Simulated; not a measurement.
# Ni2Si2Pr, a composed functional: a self-consistent calculation at fixed positions

Program: an electronic-structure code (development build), plane waves with its own PAW datasets. The cell is a known structure type with other elements put in, at an estimated volume. It was generated, and needn't be a real material.

## Input

Lengths are in Å, energies in eV and positions fractional. Keys for the starting density, mixing and convergence are left out.

```yaml
crystal:
  lattice:
    - [0.0, 4.050439, 0.0]
    - [4.050439, 0.0, 0.0]
    - [2.025219, 2.025219, -4.871849]
  atoms:
    - { symbol: Ni, position: [0.75, 0.25, 0.5] }
    - { symbol: Ni, position: [0.25, 0.75, 0.5] }
    - { symbol: Si, position: [0.375, 0.375, 0.25] }
    - { symbol: Si, position: [0.625, 0.625, 0.75] }
    - { symbol: Pr, position: [0.0, 0.0, 0.0] }
kpoints:
  mp_grid: { grid: [5, 5, 4], shift: [0.5, 0.5, 0.5] }
magnetization:
  spin_polarized: false
scf:
  occupations: { method: fermi_dirac }
  lower_state_search: "off"
hamiltonian:
  pseudopotentials: { kind: paw }
  xc: { exchange: { rpbe: 0.7, pbe: 0.3 }, correlation: lda }
basis:
  ecutwfc: 420
```

## Result

- Free energy: -20063.3330 eV per cell, -4012.6666 eV per atom (its zero depends on the PAW datasets)
- Energy extrapolated to zero smearing: -20063.1168 eV per cell
- Valence electrons: 57
- k-points at the start of the run: 30
- Spin: not polarised

Electrons near each atom are the smooth valence density's integral over a sphere (radii in Å: Ni 1.38, Si 1.40, Pr 1.40). The spheres may overlap, only waves up to 11 Å⁻¹ are summed, and the values aren't ionic charges.

| Atom | Electrons |
|---|---|
| Ni 1 | 17.83 |
| Ni 2 | 17.83 |
| Si 3 | 3.64 |
| Si 4 | 3.64 |
| Pr 5 | 10.46 |

Long-wave Fourier components of the smooth valence density, as its integral over the cell times exp(-iG·r), in electrons:

| h k l | d, Å | Re | Im |
|---|---|---|---|
| 0 0 1 | 4.872 | -23.0 | 0.00 |
| 0 1 0 | 3.740 | 4.75 | 0.00 |
| 1 0 0 | 3.740 | 4.75 | 0.00 |
| 0 1 1 | 3.740 | 4.75 | 0.00 |
| 1 0 1 | 3.740 | 4.75 | 0.00 |
| 1 1 1 | 2.864 | -19.6 | 0.00 |
| 1 -1 0 | 2.864 | -19.6 | 0.00 |
| 0 1 2 | 2.534 | 5.09 | 0.00 |
| 0 1 -1 | 2.534 | 5.09 | 0.00 |
| 1 0 2 | 2.534 | 5.09 | 0.00 |
| 1 0 -1 | 2.534 | 5.09 | 0.00 |
| 1 1 0 | 2.469 | 28.5 | 0.00 |
| 1 1 2 | 2.469 | 28.5 | 0.00 |
| 1 -1 1 | 2.469 | 28.5 | 0.00 |

This state isn't known to be the ground state.
